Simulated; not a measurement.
# Ba2ZnN2, r2SCAN +U with spin-orbit coupling: a self-consistent calculation at fixed positions

Program: an electronic-structure code (development build), plane waves with its own PAW datasets. The cell is strained, with displaced atoms. It was generated, and needn't be a real material.

## Input

Lengths are in Å, energies in eV and positions fractional. Keys for the starting density, mixing and convergence are left out.

```yaml
crystal:
  lattice:
    - [0.001727, 4.072339, 0.002353]
    - [4.067468, 0.001727, -0.048652]
    - [2.111085, 2.033333, -6.403103]
  atoms:
    - { symbol: Ba, position: [0.340253, 0.348666, 0.311197] }
    - { symbol: Ba, position: [0.6581, 0.655547, 0.6872] }
    - { symbol: Zn, position: [0.999543, 0.006558, 0.996581] }
    - { symbol: "N", position: [0.141867, 0.137259, 0.719481] }
    - { symbol: "N", position: [0.860525, 0.856918, 0.281505] }
kpoints:
  mp_grid: { grid: [5, 5, 3], shift: [0.0, 0.5, 0.5] }
magnetization:
  noncollinear: true
  spin_orbit: true
scf:
  occupations: { method: fermi_dirac, width: 0.0687 }
hamiltonian:
  pseudopotentials: { kind: paw_fr }
  xc: r2scan
  hubbard:
    projectors: all-electron-ortho-atomic
    sites: [{ species: Zn, l: d, u: 9.89, j: 0.55 }]
basis:
  ecutwfc: 500
```

## Result

- Free energy: -15997.6013 eV per cell, -3199.5203 eV per atom (its zero depends on the PAW datasets)
- Energy extrapolated to zero smearing: -15997.6012 eV per cell
- Valence electrons: 42
- k-points at the start of the run: 38
- Spin: spinor wavefunctions, with every site's spin moment under 0.01 μB

Electrons near each atom are the smooth valence density's integral over a sphere (radii in Å: Ba 1.40, Zn 1.40, N 1.02). The spheres may overlap, only waves up to 11 Å⁻¹ are summed, and the values aren't ionic charges.

| Atom | Electrons |
|---|---|
| Ba 1 | 7.44 |
| Ba 2 | 7.44 |
| Zn 3 | 12.21 |
| N 4 | 4.84 |
| N 5 | 4.80 |

Eigenvalues of the Hubbard occupation matrices (spin and orbital together):

- Zn 3 3d: 0.96 0.96 1.00 1.00 1.00 1.00 1.00 1.00 1.00 1.00

Long-wave Fourier components of the smooth valence density, as the integral over the cell of the density times exp(-iG·r), in electrons:

| h k l | d, Å | Re | Im |
|---|---|---|---|
| 0 0 1 | 6.379 | 3.20 | 0.20 |
| 0 1 1 | 3.902 | 9.39 | -0.06 |
| 1 0 0 | 3.881 | 9.42 | -0.04 |
| 1 0 1 | 3.878 | 9.12 | 0.11 |
| 0 1 0 | 3.848 | 9.15 | -0.22 |
| 0 0 2 | 3.189 | -4.02 | 0.37 |
| 0 1 2 | 2.975 | 8.84 | -0.08 |
| 1 0 -1 | 2.943 | 8.73 | -0.13 |
| 1 0 2 | 2.939 | 8.67 | 0.56 |
| 0 1 -1 | 2.905 | 8.54 | -0.76 |
| 1 1 1 | 2.879 | 21.4 | -0.11 |
| 1 -1 0 | 2.876 | 21.4 | 0.30 |
| 1 1 2 | 2.640 | 4.56 | 0.03 |
| 1 -1 -1 | 2.640 | 4.38 | 0.17 |

This state isn't known to be the ground state.
